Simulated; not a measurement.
# O3VCd, PBE: a self-consistent calculation at fixed positions

Program: an electronic-structure code (development build), plane waves with its own PAW datasets. The cell is a known structure type with other elements put in, then strained and with its atoms displaced. It was generated, and needn't be a real material.

## Input

Lengths are in Å, energies in eV and positions fractional. Keys for the starting density, mixing and convergence are left out.

```yaml
crystal:
  lattice:
    - [3.790943, 0.051454, 0.009505]
    - [0.051454, 3.756527, -0.025105]
    - [0.009505, -0.025105, 3.813416]
  atoms:
    - { symbol: O, position: [0.485315, 0.558226, 0.983578] }
    - { symbol: O, position: [0.013741, 0.521072, 0.472115] }
    - { symbol: O, position: [0.506531, 0.964091, 0.481927] }
    - { symbol: V, position: [0.544316, 0.467922, 0.561237] }
    - { symbol: Cd, position: [0.96683, 0.062103, 0.02373] }
kpoints:
  mp_grid: { grid: [5, 5, 5], shift: [0.0, 0.0, 0.5] }
magnetization:
  spin_polarized: false
scf:
  occupations: { method: fermi_dirac }
  lower_state_search: "off"
hamiltonian:
  pseudopotentials: { kind: paw }
  xc: pbe
basis:
  ecutwfc: 420
```

## Result

- Free energy: -12869.3059 eV per cell, -2573.8612 eV per atom (its zero depends on the PAW datasets)
- Energy extrapolated to zero smearing: -12869.2601 eV per cell
- Valence electrons: 51
- k-points at the start of the run: 63
- Spin: not polarised

Electrons near each atom are the smooth valence density's integral over a sphere (radii in Å: O 0.95, V 1.40, Cd 1.40). The spheres may overlap, only waves up to 11 Å⁻¹ are summed, and the values aren't ionic charges.

| Atom | Electrons |
|---|---|
| O 1 | 5.75 |
| O 2 | 5.69 |
| O 3 | 5.69 |
| V 4 | 14.05 |
| Cd 5 | 18.53 |

Long-wave Fourier components of the smooth valence density, as the integral over the cell of the density times exp(-iG·r), in electrons:

| h k l | d, Å | Re | Im |
|---|---|---|---|
| 0 0 1 | 3.813 | 1.34 | 0.40 |
| 1 0 0 | 3.790 | 0.89 | 5.10 |
| 0 1 0 | 3.755 | 0.15 | -4.12 |
| 1 1 0 | 2.705 | 15.7 | -3.84 |
| 1 0 1 | 2.695 | 14.3 | -4.85 |
| 0 1 -1 | 2.694 | 14.5 | 1.40 |
| 1 0 -1 | 2.681 | 15.1 | 5.66 |
| 0 1 1 | 2.658 | 14.2 | -7.87 |
| 1 -1 0 | 2.632 | 12.3 | 6.14 |
| 1 1 -1 | 2.212 | 14.2 | -4.63 |
| 1 1 1 | 2.200 | 14.2 | -0.21 |
| 1 -1 1 | 2.179 | 14.7 | 11.3 |
| 1 -1 -1 | 2.153 | 10.8 | 6.96 |
| 0 0 2 | 1.907 | 20.4 | -4.10 |

This state isn't known to be the ground state.
